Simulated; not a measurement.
# Ca3MnO, a composed functional: a self-consistent calculation at fixed positions

Program: an electronic-structure code (development build), plane waves with its own PAW datasets. The cell is a known structure type with other elements put in, at an estimated volume. It was generated, and needn't be a real material.

## Input

Lengths are in Å, energies in eV and positions fractional. Keys for the starting density, mixing and convergence are left out.

```yaml
crystal:
  lattice:
    - [4.707254, 0.0, 0.0]
    - [0.0, 4.707254, 0.0]
    - [0.0, 0.0, 4.707254]
  atoms:
    - { symbol: Ca, position: [0.0, 0.5, 0.5] }
    - { symbol: Ca, position: [0.5, 0.0, 0.5] }
    - { symbol: Ca, position: [0.5, 0.5, 0.0] }
    - { symbol: Mn, position: [0.0, 0.0, 0.0], spin: 4.5 }
    - { symbol: O, position: [0.5, 0.5, 0.5] }
kpoints:
  mp_grid: { grid: [2, 2, 2], shift: [0, 0, 0] }
magnetization:
  spin_polarized: true
scf:
  occupations: { method: fermi_dirac }
hamiltonian:
  pseudopotentials: { kind: paw }
  xc:
    exchange: pbe
    correlation: pbe
    exx: { coeff: 0.305, omega: 0.308 }
basis:
  ecutwfc: 420
```

## Result

The hybrid ran on the mesh above. Its free energy and density were then corrected to a 4×4×4 mesh, by adding the change that a PBE run showed between the two meshes.

- Free energy: -9920.8279 eV per cell, -1984.1656 eV per atom (its zero depends on the PAW datasets)
- Valence electrons: 51
- k-points at the start of the run: 4
- Spin: collinear
- Total spin moment of the cell: about 5.1 μB

Electrons near each atom are the smooth valence density's integral over a sphere (radii in Å: Ca 1.40, Mn 1.40, O 0.95). The spheres may overlap, only waves up to 11 Å⁻¹ are summed, and the values aren't ionic charges. The spin moments are the program's own, from other spheres that don't overlap.

| Atom | Electrons | Spin moment, μB |
|---|---|---|
| Ca 1 | 8.55 | -0.01 |
| Ca 2 | 8.55 | -0.01 |
| Ca 3 | 8.55 | -0.01 |
| Mn 4 | 13.82 | 4.75 |
| O 5 | 5.74 | 0.00 |

Long-wave Fourier components of the smooth valence density, as its integral over the cell times exp(-iG·r), in electrons:

| h k l | d, Å | Re | Im |
|---|---|---|---|
| 0 0 1 | 4.707 | -0.23 | 0.00 |
| 0 1 0 | 4.707 | -0.23 | 0.00 |
| 1 0 0 | 4.707 | -0.23 | 0.00 |
| 0 1 1 | 3.329 | 9.58 | 0.00 |
| 0 1 -1 | 3.329 | 9.58 | 0.00 |
| 1 0 1 | 3.329 | 9.58 | 0.00 |
| 1 0 -1 | 3.329 | 9.58 | 0.00 |
| 1 1 0 | 3.329 | 9.58 | 0.00 |
| 1 -1 0 | 3.329 | 9.58 | 0.00 |
| 1 1 1 | 2.718 | 20.5 | 0.00 |
| 1 1 -1 | 2.718 | 20.5 | 0.00 |
| 1 -1 1 | 2.718 | 20.5 | 0.00 |
| 1 -1 -1 | 2.718 | 20.5 | 0.00 |
| 0 0 2 | 2.354 | 26.0 | 0.00 |

This state isn't known to be the ground state.
